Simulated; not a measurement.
# Cd4P3K, HSE06: a self-consistent calculation at fixed positions

Program: an electronic-structure code (development build), plane waves with its own PAW datasets. The cell is a known structure type with other elements put in, then strained and with its atoms displaced. It was generated, and needn't be a real material.

## Input

Lengths are in Å, energies in eV and positions fractional. Keys for the starting density, mixing and convergence are left out.

```yaml
crystal:
  lattice:
    - [4.093479, -0.024445, -0.00395]
    - [-0.024445, 4.068693, 0.032767]
    - [-0.009553, 0.079252, 9.867238]
  atoms:
    - { symbol: Cd, position: [0.966149, 0.510619, 0.149143] }
    - { symbol: Cd, position: [0.504554, 0.000543, 0.168672] }
    - { symbol: Cd, position: [0.992834, 0.499067, 0.843041] }
    - { symbol: Cd, position: [0.517408, 0.995516, 0.833205] }
    - { symbol: P, position: [0.507801, 0.52119, 0.992115] }
    - { symbol: P, position: [0.971515, 0.969978, 0.293813] }
    - { symbol: P, position: [0.001328, 0.996003, 0.700549] }
    - { symbol: K, position: [0.501668, 0.499958, 0.506275] }
kpoints:
  mp_grid: { grid: [3, 3, 1], shift: [0, 0, 0] }
magnetization:
  spin_polarized: false
scf:
  occupations: { method: fermi_dirac, width: 0.06 }
hamiltonian:
  pseudopotentials: { kind: paw }
  xc: hse06
basis:
  ecutwfc: 420
```

## Result

The hybrid ran on the mesh above. Its free energy and density were then corrected to a 5×5×2 mesh, by adding the change that a PBE run showed between the two meshes.

- Free energy: -36838.7168 eV per cell, -4604.8396 eV per atom (its zero depends on the PAW datasets)
- Valence electrons: 104
- k-points at the start of the run: 5
- Spin: not polarised

Electrons near each atom are the smooth valence density's integral over a sphere (radii in Å: Cd 1.40, P 1.39, K 1.40). The spheres may overlap, only waves up to 11 Å⁻¹ are summed, and the values aren't ionic charges.

| Atom | Electrons |
|---|---|
| Cd 1 | 19.11 |
| Cd 2 | 19.12 |
| Cd 3 | 19.12 |
| Cd 4 | 19.13 |
| P 5 | 4.97 |
| P 6 | 4.84 |
| P 7 | 4.79 |
| K 8 | 7.82 |

Long-wave Fourier components of the smooth valence density, as its integral over the cell times exp(-iG·r), in electrons:

| h k l | d, Å | Re | Im |
|---|---|---|---|
| 0 0 1 | 9.866 | 34.3 | 0.94 |
| 0 0 2 | 4.933 | -24.6 | -0.79 |
| 1 0 0 | 4.093 | -3.43 | 6.99 |
| 0 1 0 | 4.068 | -3.13 | 2.39 |
| 1 0 -1 | 3.783 | 2.40 | 2.80 |
| 0 1 1 | 3.782 | 0.23 | 0.06 |
| 1 0 1 | 3.778 | 5.32 | 3.79 |
| 0 1 -1 | 3.740 | -1.53 | 1.84 |
| 0 0 3 | 3.289 | -55.8 | -0.36 |
| 0 1 2 | 3.164 | -15.0 | 0.16 |
| 1 0 -2 | 3.153 | -7.05 | -2.02 |
| 1 0 2 | 3.147 | -4.91 | -2.44 |
| 0 1 -2 | 3.114 | -15.4 | -1.19 |
| 1 -1 0 | 2.903 | -42.0 | -1.99 |

This state isn't known to be the ground state.
